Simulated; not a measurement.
# Sb2Ag3Tl, PBEsol: a self-consistent calculation at fixed positions

Program: an electronic-structure code (development build), plane waves with its own PAW datasets. The cell is a known structure type with other elements put in, then strained and with its atoms displaced. It was generated, and needn't be a real material.

## Input

Lengths are in Å, energies in eV and positions fractional. Keys for the starting density, mixing and convergence are left out.

```yaml
crystal:
  lattice:
    - [4.633002, -0.034322, 0.096629]
    - [2.374139, -7.616292, 0.003836]
    - [-0.09999, -0.027407, -4.644546]
  atoms:
    - { symbol: Sb, position: [0.135937, 0.753033, 0.476738] }
    - { symbol: Sb, position: [0.840071, 0.226605, 0.45011] }
    - { symbol: Ag, position: [0.517291, 0.967528, 0.538164] }
    - { symbol: Tl, position: [0.073332, 0.009428, 0.969437] }
    - { symbol: Ag, position: [0.35892, 0.364911, 0.959222] }
    - { symbol: Ag, position: [0.629097, 0.661324, 0.992099] }
kpoints:
  mp_grid: { grid: [4, 3, 4], shift: [0.0, 0.0, 0.5] }
magnetization:
  spin_polarized: false
scf:
  occupations: { method: fermi_dirac }
  lower_state_search: "off"
hamiltonian:
  pseudopotentials: { kind: paw }
  xc: pbesol
basis:
  ecutwfc: 420
```

## Result

- Free energy: -46675.7521 eV per cell, -7779.2920 eV per atom (its zero depends on the PAW datasets)
- Energy extrapolated to zero smearing: -46675.7077 eV per cell
- Valence electrons: 100
- k-points at the start of the run: 24
- Spin: not polarised

Electrons near each atom are the smooth valence density's integral over a sphere (radii in Å: Sb 1.40, Ag 1.40, Tl 1.40). The spheres may overlap, only waves up to 11 Å⁻¹ are summed, and the values aren't ionic charges.

| Atom | Electrons |
|---|---|
| Sb 1 | 12.97 |
| Sb 2 | 12.97 |
| Ag 3 | 18.02 |
| Tl 4 | 11.36 |
| Ag 5 | 17.82 |
| Ag 6 | 17.84 |

Long-wave Fourier components of the smooth valence density, as its integral over the cell times exp(-iG·r), in electrons:

| h k l | d, Å | Re | Im |
|---|---|---|---|
| 0 1 0 | 7.598 | 10.0 | 4.78 |
| 0 0 1 | 4.641 | 2.68 | 5.11 |
| 1 1 0 | 4.448 | 5.47 | -3.19 |
| 1 0 0 | 4.410 | -14.0 | -2.25 |
| 0 1 1 | 3.982 | -24.7 | -0.40 |
| 0 1 -1 | 3.939 | -24.3 | -3.85 |
| 0 2 0 | 3.799 | -6.95 | 3.49 |
| 1 2 0 | 3.444 | 9.51 | -13.4 |
| 1 -1 0 | 3.391 | 6.69 | 4.29 |
| 1 1 -1 | 3.273 | 0.54 | 1.41 |
| 1 0 -1 | 3.269 | -12.7 | 1.37 |
| 1 1 1 | 3.153 | -3.35 | -10.9 |
| 1 0 1 | 3.129 | -4.91 | -12.1 |
| 0 2 1 | 2.958 | 0.68 | 4.43 |

This state isn't known to be the ground state.
